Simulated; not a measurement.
# Au2Ba, r2SCAN: a self-consistent calculation at fixed positions

Program: an electronic-structure code (development build), plane waves with its own PAW datasets. The cell is a known structure type with other elements put in, at an estimated volume. It was generated, and needn't be a real material.

## Input

Lengths are in Å, energies in eV and positions fractional. Keys for the starting density, mixing and convergence are left out.

```yaml
crystal:
  lattice:
    - [5.079755, 0.0, 0.0]
    - [-2.539877, 4.3992, 0.0]
    - [0.0, 0.0, 3.321707]
  atoms:
    - { symbol: Au, position: [0.3333, 0.6667, 0.5] }
    - { symbol: Au, position: [0.6666, 0.3333, 0.5] }
    - { symbol: Ba, position: [0.0, 0.0, 0.0] }
kpoints:
  mp_grid: { grid: [4, 4, 5], shift: [0.0, 0.0, 0.0] }
magnetization:
  spin_polarized: false
scf:
  occupations: { method: fermi_dirac, width: 0.0218 }
  lower_state_search: "off"
hamiltonian:
  pseudopotentials: { kind: paw }
  xc: r2scan
basis:
  ecutwfc: 500
```

## Result

- Free energy: -32293.4546 eV per cell, -10764.4849 eV per atom (its zero depends on the PAW datasets)
- Energy extrapolated to zero smearing: -32293.4539 eV per cell
- Valence electrons: 48
- k-points at the start of the run: 21
- Spin: not polarised

Electrons near each atom are the smooth valence density's integral over a sphere (radii in Å: Au 1.40, Ba 1.40). The spheres may overlap, only waves up to 11 Å⁻¹ are summed, and the values aren't ionic charges.

| Atom | Electrons |
|---|---|
| Au 1 | 17.87 |
| Au 2 | 17.87 |
| Ba 3 | 7.43 |

Long-wave Fourier components of the smooth valence density, as its integral over the cell times exp(-iG·r), in electrons:

| h k l | d, Å | Re | Im |
|---|---|---|---|
| 0 1 0 | 4.399 | -9.35 | 0.00 |
| 1 0 0 | 4.399 | -9.37 | 0.00 |
| 1 -1 0 | 4.399 | -9.37 | 0.00 |
| 0 0 1 | 3.322 | -21.5 | 0.00 |
| 0 1 1 | 2.651 | 13.0 | 0.00 |
| 0 1 -1 | 2.651 | 13.0 | 0.00 |
| 1 0 1 | 2.651 | 13.0 | 0.00 |
| 1 0 -1 | 2.651 | 13.0 | 0.00 |
| 1 -1 1 | 2.651 | 13.0 | 0.00 |
| 1 -1 -1 | 2.651 | 13.0 | 0.00 |
| 1 1 0 | 2.540 | 22.1 | 0.01 |
| 1 -2 0 | 2.540 | 22.1 | 0.01 |
| 2 -1 0 | 2.540 | 22.1 | 0.01 |
| 0 2 0 | 2.200 | -6.80 | 0.00 |

This state isn't known to be the ground state.
